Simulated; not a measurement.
# Ge3Si3Rh3, HSE06: a self-consistent calculation at fixed positions

Program: an electronic-structure code (development build), plane waves with its own PAW datasets. The cell is a known structure type with other elements put in, then strained and with its atoms displaced. It was generated, and needn't be a real material.

## Input

Lengths are in Å, energies in eV and positions fractional. Keys for the starting density, mixing and convergence are left out.

```yaml
crystal:
  lattice:
    - [6.704756, -0.040861, 0.001737]
    - [-3.387765, 5.887061, 0.026955]
    - [0.000893, 0.016523, 3.472567]
  atoms:
    - { symbol: Ge, position: [0.526138, 0.937496, 0.418047] }
    - { symbol: Ge, position: [0.418339, 0.403779, 0.534111] }
    - { symbol: Ge, position: [0.060668, 0.603566, 0.513189] }
    - { symbol: Si, position: [0.275219, 0.060134, 0.990914] }
    - { symbol: Si, position: [0.751878, 0.763302, 0.02767] }
    - { symbol: Si, position: [0.020336, 0.226251, 0.983317] }
    - { symbol: Rh, position: [0.987294, 0.957665, 0.538952] }
    - { symbol: Rh, position: [0.349137, 0.677993, 0.933063] }
    - { symbol: Rh, position: [0.674547, 0.316767, 0.072898] }
kpoints:
  mp_grid: { grid: [2, 2, 4], shift: [0, 0, 0] }
magnetization:
  spin_polarized: false
scf:
  occupations: { method: fermi_dirac, width: 0.1445 }
hamiltonian:
  pseudopotentials: { kind: paw }
  xc: hse06
basis:
  ecutwfc: 420
```

## Result

The hybrid ran on the mesh above. Its free energy and density were then corrected to a 3×3×5 mesh, by adding the change that a PBE run showed between the two meshes.

- Free energy: -34011.1416 eV per cell, -3779.0157 eV per atom (its zero depends on the PAW datasets)
- Valence electrons: 105
- k-points at the start of the run: 12
- Spin: not polarised

Electrons near each atom are the smooth valence density's integral over a sphere (radii in Å: Ge 1.40, Si 1.40, Rh 1.40). The spheres may overlap, only waves up to 11 Å⁻¹ are summed, and the values aren't ionic charges.

| Atom | Electrons |
|---|---|
| Ge 1 | 13.22 |
| Ge 2 | 12.92 |
| Ge 3 | 13.01 |
| Si 4 | 3.77 |
| Si 5 | 3.74 |
| Si 6 | 3.46 |
| Rh 7 | 16.99 |
| Rh 8 | 16.86 |
| Rh 9 | 16.36 |

Long-wave Fourier components of the smooth valence density, as its integral over the cell times exp(-iG·r), in electrons:

| h k l | d, Å | Re | Im |
|---|---|---|---|
| 0 1 0 | 5.866 | -3.50 | 7.90 |
| 1 -1 0 | 5.852 | -7.70 | 0.99 |
| 1 0 0 | 5.791 | -9.78 | -6.57 |
| 0 0 1 | 3.472 | -15.1 | 0.48 |
| 1 -2 0 | 3.396 | 26.0 | 13.5 |
| 1 1 0 | 3.360 | 21.5 | 15.9 |
| 2 -1 0 | 3.352 | 22.0 | -12.3 |
| 0 1 1 | 3.001 | -15.6 | -10.9 |
| 1 -1 -1 | 2.992 | -8.15 | -6.55 |
| 1 0 1 | 2.985 | -2.20 | 12.3 |
| 1 -1 1 | 2.981 | -16.6 | 10.7 |
| 0 1 -1 | 2.976 | -3.15 | -2.66 |
| 1 0 -1 | 2.971 | -22.0 | 0.40 |
| 0 2 0 | 2.933 | 6.80 | 10.5 |

This state isn't known to be the ground state.
